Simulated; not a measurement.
# Li4Nb4O11N, PBE: a self-consistent calculation at fixed positions

Program: an electronic-structure code (development build), plane waves with its own PAW datasets. The cell is a crystal's, with a point defect. It was generated, and needn't be a real material.

## Input

Lengths are in Å, energies in eV and positions fractional. Keys for the starting density, mixing and convergence are left out.

```yaml
crystal:
  lattice:
    - [8.128615, 4.405061, 0.06092]
    - [-2.798095, 4.558447, 0.019884]
    - [0.06234, -2.982757, 4.611787]
  atoms:
    - { symbol: Li, position: [0.152818, 0.440697, 0.887936] }
    - { symbol: Li, position: [0.637207, 0.940871, 0.861382] }
    - { symbol: Li, position: [0.38032, 0.182842, 0.364815] }
    - { symbol: Li, position: [0.88784, 0.688024, 0.34701] }
    - { symbol: Nb, position: [0.018449, 0.028296, 0.054173] }
    - { symbol: Nb, position: [0.519597, 0.517039, 0.052334] }
    - { symbol: Nb, position: [0.246671, 0.78702, 0.532246] }
    - { symbol: Nb, position: [0.753384, 0.275626, 0.552739] }
    - { symbol: O, position: [0.060348, 0.426248, 0.229467] }
    - { symbol: O, position: [0.569946, 0.942995, 0.250966] }
    - { symbol: "N", position: [0.365049, 0.531737, 0.250152] }
    - { symbol: O, position: [0.881654, 0.999658, 0.225778] }
    - { symbol: O, position: [0.179577, 0.931937, 0.251] }
    - { symbol: O, position: [0.680811, 0.426846, 0.268979] }
    - { symbol: O, position: [0.132267, 0.980861, 0.769632] }
    - { symbol: O, position: [0.616198, 0.487519, 0.757624] }
    - { symbol: O, position: [0.426943, 0.082893, 0.75701] }
    - { symbol: O, position: [0.926499, 0.602285, 0.756474] }
    - { symbol: O, position: [0.318865, 0.601038, 0.767284] }
    - { symbol: O, position: [0.812823, 0.078885, 0.732] }
kpoints:
  mp_grid: { grid: [2, 4, 4], shift: [0.0, 0.0, 0.0] }
magnetization:
  spin_polarized: false
scf:
  occupations: { method: gaussian, width: 0.0165 }
  lower_state_search: "off"
hamiltonian:
  pseudopotentials: { kind: paw }
  xc: pbe
basis:
  ecutwfc: 420
```

## Result

- Free energy: -25670.8463 eV per cell, -1283.5423 eV per atom (its zero depends on the PAW datasets)
- Energy extrapolated to zero smearing: -25670.8463 eV per cell
- Valence electrons: 135
- k-points at the start of the run: 20
- Spin: not polarised

Electrons near each atom are the smooth valence density's integral over a sphere (radii in Å: Li 1.40, Nb 1.40, O 0.95, N 1.02). The spheres may overlap, only waves up to 11 Å⁻¹ are summed, and the values aren't ionic charges.

| Atom | Electrons |
|---|---|
| Li 1 | 2.86 |
| Li 2 | 2.76 |
| Li 3 | 2.86 |
| Li 4 | 2.84 |
| Nb 5 | 12.52 |
| Nb 6 | 11.93 |
| Nb 7 | 12.08 |
| Nb 8 | 12.13 |
| O 9 | 5.78 |
| O 10 | 5.71 |
| N 11 | 4.80 |
| O 12 | 5.79 |
| O 13 | 5.83 |
| O 14 | 5.77 |
| O 15 | 5.82 |
| O 16 | 5.77 |
| O 17 | 5.73 |
| O 18 | 5.73 |
| O 19 | 5.63 |
| O 20 | 5.79 |

Long-wave Fourier components of the smooth valence density, as its integral over the cell times exp(-iG·r), in electrons:

| h k l | d, Å | Re | Im |
|---|---|---|---|
| 1 0 0 | 8.796 | 1.01 | 0.16 |
| 1 0 -1 | 4.733 | 1.36 | 0.80 |
| 0 1 0 | 4.643 | 2.73 | 0.91 |
| 0 0 1 | 4.631 | 2.25 | -0.53 |
| 0 1 -1 | 4.611 | -0.84 | 0.59 |
| 1 -1 0 | 4.482 | -0.95 | -5.49 |
| 2 0 0 | 4.398 | -1.36 | -4.76 |
| 1 1 -1 | 4.280 | 0.78 | -1.20 |
| 1 -1 1 | 3.912 | 36.2 | -1.40 |
| 2 0 -1 | 3.821 | 38.0 | 2.97 |
| 1 1 0 | 3.811 | 35.4 | -3.70 |
| 1 0 1 | 3.665 | 0.88 | -3.48 |
| 2 -1 0 | 3.558 | 0.39 | 1.46 |
| 2 1 -1 | 3.371 | 0.45 | -0.03 |

This state isn't known to be the ground state.
